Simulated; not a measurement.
# Cu4Br4, a composed functional: a self-consistent calculation at fixed positions

Program: an electronic-structure code (development build), plane waves with its own PAW datasets. The cell is strained, with displaced atoms. It was generated, and needn't be a real material.

## Input

Lengths are in Å, energies in eV and positions fractional. Keys for the starting density, mixing and convergence are left out.

```yaml
crystal:
  lattice:
    - [5.914547, 3.520544, 0.070607]
    - [-1.939125, 3.464441, 0.022034]
    - [2.02755, 3.55723, 6.711067]
  atoms:
    - { symbol: Cu, position: [0.201521, 0.534495, 0.972738] }
    - { symbol: Cu, position: [0.670268, 0.026016, 0.986156] }
    - { symbol: Cu, position: [0.094218, 0.784435, 0.471322] }
    - { symbol: Cu, position: [0.568417, 0.219269, 0.548234] }
    - { symbol: Br, position: [0.455535, 0.755712, 0.368733] }
    - { symbol: Br, position: [0.954842, 0.514691, 0.357429] }
    - { symbol: Br, position: [0.405627, 0.11921, 0.869874] }
    - { symbol: Br, position: [0.9394, 0.586444, 0.79968] }
kpoints:
  mp_grid: { grid: [3, 5, 3], shift: [0.5, 0.5, 0.5] }
magnetization:
  spin_polarized: false
scf:
  occupations: { method: fermi_dirac }
  lower_state_search: "off"
hamiltonian:
  pseudopotentials: { kind: paw }
  xc: { exchange: b88, correlation: pbe }
basis:
  ecutwfc: 420
```

## Result

- Free energy: -37714.9661 eV per cell, -4714.3708 eV per atom (its zero depends on the PAW datasets)
- Energy extrapolated to zero smearing: -37714.9658 eV per cell
- Valence electrons: 104
- k-points at the start of the run: 23
- Spin: not polarised

Electrons near each atom are the smooth valence density's integral over a sphere (radii in Å: Cu 1.40, Br 1.40). The spheres may overlap, only waves up to 11 Å⁻¹ are summed, and the values aren't ionic charges.

| Atom | Electrons |
|---|---|
| Cu 1 | 18.48 |
| Cu 2 | 18.33 |
| Cu 3 | 19.15 |
| Cu 4 | 18.56 |
| Br 5 | 6.24 |
| Br 6 | 6.41 |
| Br 7 | 6.47 |
| Br 8 | 6.28 |

Long-wave Fourier components of the smooth valence density, as the integral over the cell of the density times exp(-iG·r), in electrons:

| h k l | d, Å | Re | Im |
|---|---|---|---|
| 0 0 1 | 6.663 | -1.09 | 7.64 |
| 1 0 1 | 6.164 | -5.68 | -5.81 |
| 1 0 0 | 6.064 | -3.97 | -4.84 |
| 0 1 1 | 3.815 | 7.81 | -2.90 |
| 0 1 0 | 3.793 | 2.20 | 4.50 |
| 1 0 2 | 3.767 | 5.04 | 7.37 |
| 1 0 -1 | 3.698 | -1.05 | 5.93 |
| 1 1 1 | 3.478 | -33.3 | 2.81 |
| 2 0 1 | 3.440 | -36.5 | 1.96 |
| 1 -1 0 | 3.399 | -38.9 | -5.43 |
| 0 0 2 | 3.332 | 52.1 | 16.5 |
| 1 1 2 | 3.108 | 9.96 | 42.6 |
| 2 0 2 | 3.082 | -12.3 | -46.1 |
| 1 1 0 | 3.059 | -0.08 | 50.5 |

This state isn't known to be the ground state.
